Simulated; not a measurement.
# Cl8Se8Nb4, PBE: a self-consistent calculation at fixed positions

Program: an electronic-structure code (development build), plane waves with its own PAW datasets. The cell is a crystal's, with a point defect. It was generated, and needn't be a real material.

## Input

Lengths are in Å, energies in eV and positions fractional. Keys for the starting density, mixing and convergence are left out.

```yaml
crystal:
  lattice:
    - [6.024377, 3.969962, -6.600036]
    - [-3.219973, 5.70634, 0.012249]
    - [3.734702, 1.781635, 6.496153]
  atoms:
    - { symbol: Cl, position: [0.178808, 0.173477, 0.398697] }
    - { symbol: Cl, position: [0.678759, 0.675078, 0.890422] }
    - { symbol: Cl, position: [0.323768, 0.320328, 0.103576] }
    - { symbol: Cl, position: [0.817213, 0.838528, 0.609039] }
    - { symbol: Se, position: [0.125295, 0.978799, 0.785331] }
    - { symbol: Se, position: [0.615931, 0.491818, 0.296441] }
    - { symbol: Se, position: [0.37264, 0.512704, 0.696234] }
    - { symbol: Cl, position: [0.87481, 0.015221, 0.210593] }
    - { symbol: Se, position: [0.473122, 0.03348, 0.68939] }
    - { symbol: Cl, position: [0.979088, 0.53508, 0.196529] }
    - { symbol: Cl, position: [0.027521, 0.452185, 0.803094] }
    - { symbol: Cl, position: [0.527996, 0.957166, 0.3127] }
    - { symbol: Se, position: [0.197165, 0.834627, 0.059525] }
    - { symbol: Se, position: [0.702978, 0.331698, 0.574959] }
    - { symbol: Se, position: [0.294036, 0.659168, 0.434868] }
    - { symbol: Se, position: [0.804104, 0.157232, 0.942392] }
    - { symbol: Nb, position: [0.071512, 0.17615, 0.058953] }
    - { symbol: Nb, position: [0.562312, 0.695183, 0.563487] }
    - { symbol: Nb, position: [0.431461, 0.304904, 0.437803] }
    - { symbol: Nb, position: [0.931554, 0.807875, 0.933896] }
kpoints:
  mp_grid: { grid: [2, 3, 3], shift: [0.5, 0.0, 0.0] }
magnetization:
  spin_polarized: false
scf:
  occupations: { method: fermi_dirac, width: 0.1 }
  lower_state_search: "off"
hamiltonian:
  pseudopotentials: { kind: paw }
  xc: pbe
basis:
  ecutwfc: 420
```

## Result

- Free energy: -70613.6558 eV per cell, -3530.6828 eV per atom (its zero depends on the PAW datasets)
- Energy extrapolated to zero smearing: -70613.5415 eV per cell
- Valence electrons: 236
- k-points at the start of the run: 9
- Spin: not polarised

Electrons near each atom are the smooth valence density's integral over a sphere (radii in Å: Cl 1.28, Se 1.40, Nb 1.40). The spheres may overlap, only waves up to 11 Å⁻¹ are summed, and the values aren't ionic charges.

| Atom | Electrons |
|---|---|
| Cl 1 | 6.22 |
| Cl 2 | 6.24 |
| Cl 3 | 6.23 |
| Cl 4 | 6.22 |
| Se 5 | 15.04 |
| Se 6 | 15.07 |
| Se 7 | 15.19 |
| Cl 8 | 6.24 |
| Se 9 | 15.03 |
| Cl 10 | 6.19 |
| Cl 11 | 6.19 |
| Cl 12 | 6.23 |
| Se 13 | 15.14 |
| Se 14 | 14.99 |
| Se 15 | 15.15 |
| Se 16 | 15.09 |
| Nb 17 | 11.29 |
| Nb 18 | 11.40 |
| Nb 19 | 11.39 |
| Nb 20 | 11.25 |

Long-wave Fourier components of the smooth valence density, as the integral over the cell of the density times exp(-iG·r), in electrons:

| h k l | d, Å | Re | Im |
|---|---|---|---|
| 1 0 0 | 9.615 | -14.5 | -9.30 |
| 0 0 1 | 7.578 | -7.52 | 18.0 |
| 0 1 0 | 6.542 | 2.16 | -0.06 |
| 1 0 -1 | 6.534 | 70.4 | 1.68 |
| 1 1 0 | 5.523 | 44.6 | -2.93 |
| 1 0 1 | 5.502 | 59.7 | -0.81 |
| 1 -1 0 | 5.301 | 17.7 | -7.43 |
| 0 1 -1 | 5.019 | 39.2 | -14.8 |
| 0 1 1 | 4.887 | 29.0 | 17.1 |
| 2 0 0 | 4.808 | -2.32 | -5.95 |
| 1 1 -1 | 4.751 | 6.40 | -0.93 |
| 1 -1 -1 | 4.505 | 4.14 | 1.00 |
| 2 0 -1 | 4.426 | 6.57 | -8.48 |
| 1 1 1 | 4.222 | -2.46 | -3.33 |

This state isn't known to be the ground state.
